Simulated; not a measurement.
# N4H8MnCl2, PBE: a self-consistent calculation at fixed positions

Program: an electronic-structure code (development build), plane waves with its own PAW datasets. The cell is disordered. It was generated, and needn't be a real material.

## Input

Lengths are in Å, energies in eV and positions fractional. Keys for the starting density, mixing and convergence are left out.

```yaml
crystal:
  lattice:
    - [5.76994, 0.371649, -0.080338]
    - [-0.123292, 4.720532, -1.274379]
    - [-0.963591, 0.691944, 5.722823]
  atoms:
    - { symbol: "N", position: [0.794136, 0.30995, 0.763561] }
    - { symbol: "N", position: [0.756463, 0.988781, 0.102065] }
    - { symbol: "N", position: [0.406559, 0.056139, 0.88689] }
    - { symbol: "N", position: [0.972102, 0.891707, 0.697024] }
    - { symbol: H, position: [0.979242, 0.281559, 0.116452] }
    - { symbol: H, position: [0.62512, 0.377421, 0.468613] }
    - { symbol: H, position: [0.118391, 0.251066, 0.90093] }
    - { symbol: H, position: [0.052921, 0.557901, 0.842287] }
    - { symbol: Mn, position: [0.316297, 0.017021, 0.373549] }
    - { symbol: Cl, position: [0.378049, 0.562353, 0.696338] }
    - { symbol: Cl, position: [0.641197, 0.501305, 0.133036] }
    - { symbol: H, position: [0.273367, 0.632619, 0.043528] }
    - { symbol: H, position: [0.861483, 0.248501, 0.379121] }
    - { symbol: H, position: [0.91719, 0.808721, 0.360492] }
    - { symbol: H, position: [0.043361, 0.830243, 0.02019] }
kpoints:
  mp_grid: { grid: [3, 4, 3], shift: [0.0, 0.5, 0.5] }
magnetization:
  spin_polarized: false
scf:
  occupations: { method: fermi_dirac, width: 0.0144 }
  lower_state_search: "off"
hamiltonian:
  pseudopotentials: { kind: paw }
  xc: pbe
basis:
  ecutwfc: 420
```

## Result

- Free energy: -7688.3303 eV per cell, -512.5554 eV per atom (its zero depends on the PAW datasets)
- Energy extrapolated to zero smearing: -7688.3236 eV per cell
- Valence electrons: 57
- k-points at the start of the run: 18
- Spin: not polarised

Electrons near each atom are the smooth valence density's integral over a sphere (radii in Å: N 1.02, H 0.66, Mn 1.40, Cl 1.28). The spheres may overlap, only waves up to 11 Å⁻¹ are summed, and the values aren't ionic charges.

| Atom | Electrons |
|---|---|
| N 1 | 4.16 |
| N 2 | 4.19 |
| N 3 | 4.14 |
| N 4 | 4.16 |
| H 5 | 0.44 |
| H 6 | 0.44 |
| H 7 | 0.43 |
| H 8 | 0.44 |
| Mn 9 | 13.56 |
| Cl 10 | 6.03 |
| Cl 11 | 6.03 |
| H 12 | 0.47 |
| H 13 | 0.41 |
| H 14 | 0.42 |
| H 15 | 0.44 |

Long-wave Fourier components of the smooth valence density, as its integral over the cell times exp(-iG·r), in electrons:

| h k l | d, Å | Re | Im |
|---|---|---|---|
| 0 0 1 | 5.709 | -0.01 | -0.42 |
| 1 0 0 | 5.697 | -7.39 | -4.71 |
| 0 1 0 | 4.844 | 11.0 | -2.24 |
| 1 0 -1 | 4.417 | 2.03 | 5.99 |
| 0 1 -1 | 3.960 | -5.02 | 7.09 |
| 1 0 1 | 3.733 | -1.15 | 14.2 |
| 1 1 0 | 3.723 | 3.94 | -7.92 |
| 1 -1 0 | 3.659 | -1.81 | -11.4 |
| 0 1 1 | 3.475 | -5.25 | -8.21 |
| 1 1 -1 | 3.470 | 8.95 | -1.91 |
| 1 -1 -1 | 3.091 | 7.17 | 6.46 |
| 1 -1 1 | 3.070 | -6.11 | 6.11 |
| 1 1 1 | 2.856 | -6.74 | 11.2 |
| 0 0 2 | 2.854 | -5.72 | 4.71 |

This state isn't known to be the ground state.
